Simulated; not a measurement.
# PbTiO3, ωPBEh: a self-consistent calculation at fixed positions

Program: an electronic-structure code (development build), plane waves with its own PAW datasets. The cell matches entry 2107526 of the Crystallography Open Database, at 1.041 times its volume per atom.

## Input

Lengths are in Å, energies in eV and positions fractional. Keys for the starting density, mixing and convergence are left out.

```yaml
crystal:
  lattice:
    - [3.996103, 0.0, 0.0]
    - [0.0, 3.996103, 0.0]
    - [0.0, 0.0, 4.093992]
  atoms:
    - { symbol: Pb, position: [0.0, 0.0, 0.0], spin: 0.0 }
    - { symbol: Ti, position: [0.5, 0.5, 0.525], spin: 1.0 }
    - { symbol: O, position: [0.5, 0.5, 0.072], spin: 0.0 }
    - { symbol: O, position: [0.5, 0.0, 0.572], spin: 0.0 }
    - { symbol: O, position: [0.0, 0.5, 0.572], spin: 0.0 }
kpoints:
  mp_grid: { grid: [3, 3, 3], shift: [0, 0, 0] }
magnetization:
  spin_polarized: true
scf:
  occupations: { method: fermi_dirac }
hamiltonian:
  pseudopotentials: { kind: paw }
  xc: wpbeh
basis:
  ecutwfc: 420
```

## Result

The hybrid ran on the mesh above. Its free energy and density were then corrected to a 5×5×5 mesh, by adding the change that a PBE run showed between the two meshes.

- Free energy: -16104.3431 eV per cell, -3220.8686 eV per atom (its zero depends on the PAW datasets)
- Valence electrons: 44
- k-points at the start of the run: 6
- Spin: collinear, with every site's spin moment under 0.01 μB

Electrons near each atom are the smooth valence density's integral over a sphere (radii in Å: Pb 1.40, Ti 1.40, O 0.95). The spheres may overlap, only waves up to 11 Å⁻¹ are summed, and the values aren't ionic charges.

| Atom | Electrons |
|---|---|
| Pb 1 | 11.73 |
| Ti 2 | 11.58 |
| O 3 | 5.70 |
| O 4 | 5.71 |
| O 5 | 5.71 |

Long-wave Fourier components of the smooth valence density, as its integral over the cell times exp(-iG·r), in electrons:

| h k l | d, Å | Re | Im |
|---|---|---|---|
| 0 0 1 | 4.094 | -3.71 | 3.59 |
| 0 1 0 | 3.996 | -4.31 | 0.00 |
| 1 0 0 | 3.996 | -4.31 | 0.00 |
| 0 1 1 | 2.860 | 9.86 | 0.86 |
| 0 1 -1 | 2.860 | 9.86 | -0.86 |
| 1 0 1 | 2.860 | 9.86 | 0.86 |
| 1 0 -1 | 2.860 | 9.86 | -0.86 |
| 1 1 0 | 2.826 | 9.35 | 0.00 |
| 1 -1 0 | 2.826 | 9.35 | 0.00 |
| 1 1 1 | 2.325 | 9.81 | -3.97 |
| 1 1 -1 | 2.325 | 9.81 | 3.97 |
| 1 -1 1 | 2.325 | 9.81 | -3.97 |
| 1 -1 -1 | 2.325 | 9.81 | 3.97 |
| 0 0 2 | 2.047 | 14.9 | -8.94 |

This state isn't known to be the ground state. A hybrid can settle in a wrong state on a partly filled d or f shell, so these values are doubtful.
